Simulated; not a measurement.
# Pr2N4, PBE: a self-consistent calculation at fixed positions

Program: an electronic-structure code (development build), plane waves with its own PAW datasets. The cell is a known structure type with other elements put in, at an estimated volume. It was generated, and needn't be a real material.

## Input

Lengths are in Å, energies in eV and positions fractional. Keys for the starting density, mixing and convergence are left out.

```yaml
crystal:
  lattice:
    - [0.0, 3.540716, 3.540716]
    - [3.540716, 0.0, 3.540716]
    - [3.540716, 3.540716, 0.0]
  atoms:
    - { symbol: Pr, position: [0.0, 0.0, 0.0] }
    - { symbol: Pr, position: [0.25, 0.25, 0.25] }
    - { symbol: "N", position: [0.625, 0.625, 0.625] }
    - { symbol: "N", position: [0.125, 0.625, 0.625] }
    - { symbol: "N", position: [0.625, 0.625, 0.125] }
    - { symbol: "N", position: [0.625, 0.125, 0.625] }
kpoints:
  mp_grid: { grid: [5, 5, 5], shift: [0.0, 0.0, 0.0] }
magnetization:
  spin_polarized: false
scf:
  occupations: { method: fermi_dirac }
  lower_state_search: "off"
hamiltonian:
  pseudopotentials: { kind: paw }
  xc: pbe
basis:
  ecutwfc: 420
```

## Result

- Free energy: -15397.2425 eV per cell, -2566.2071 eV per atom (its zero depends on the PAW datasets)
- Energy extrapolated to zero smearing: -15396.8961 eV per cell
- Valence electrons: 46
- k-points at the start of the run: 10
- Spin: not polarised

Electrons near each atom are the smooth valence density's integral over a sphere (radii in Å: Pr 1.40, N 1.02). The spheres may overlap, only waves up to 11 Å⁻¹ are summed, and the values aren't ionic charges.

| Atom | Electrons |
|---|---|
| Pr 1 | 10.45 |
| Pr 2 | 10.45 |
| N 3 | 4.32 |
| N 4 | 4.32 |
| N 5 | 4.32 |
| N 6 | 4.32 |

Long-wave Fourier components of the smooth valence density, as its integral over the cell times exp(-iG·r), in electrons:

| h k l | d, Å | Re | Im |
|---|---|---|---|
| 0 0 1 | 4.088 | 2.18 | -2.18 |
| 0 1 0 | 4.088 | 2.18 | -2.18 |
| 1 0 0 | 4.088 | 2.18 | -2.18 |
| 1 1 1 | 4.088 | 2.18 | 2.18 |
| 0 1 -1 | 2.504 | 8.12 | 0.00 |
| 1 0 -1 | 2.504 | 8.12 | 0.00 |
| 1 1 2 | 2.504 | 8.12 | 0.00 |
| 1 -1 0 | 2.504 | 8.12 | 0.00 |
| 1 2 1 | 2.504 | 8.12 | 0.00 |
| 2 1 1 | 2.504 | 8.12 | 0.00 |
| 0 1 2 | 2.135 | 6.07 | 6.07 |
| 0 2 1 | 2.135 | 6.07 | 6.07 |
| 1 0 2 | 2.135 | 6.07 | 6.07 |
| 1 1 -1 | 2.135 | 6.07 | -6.07 |

This state isn't known to be the ground state.
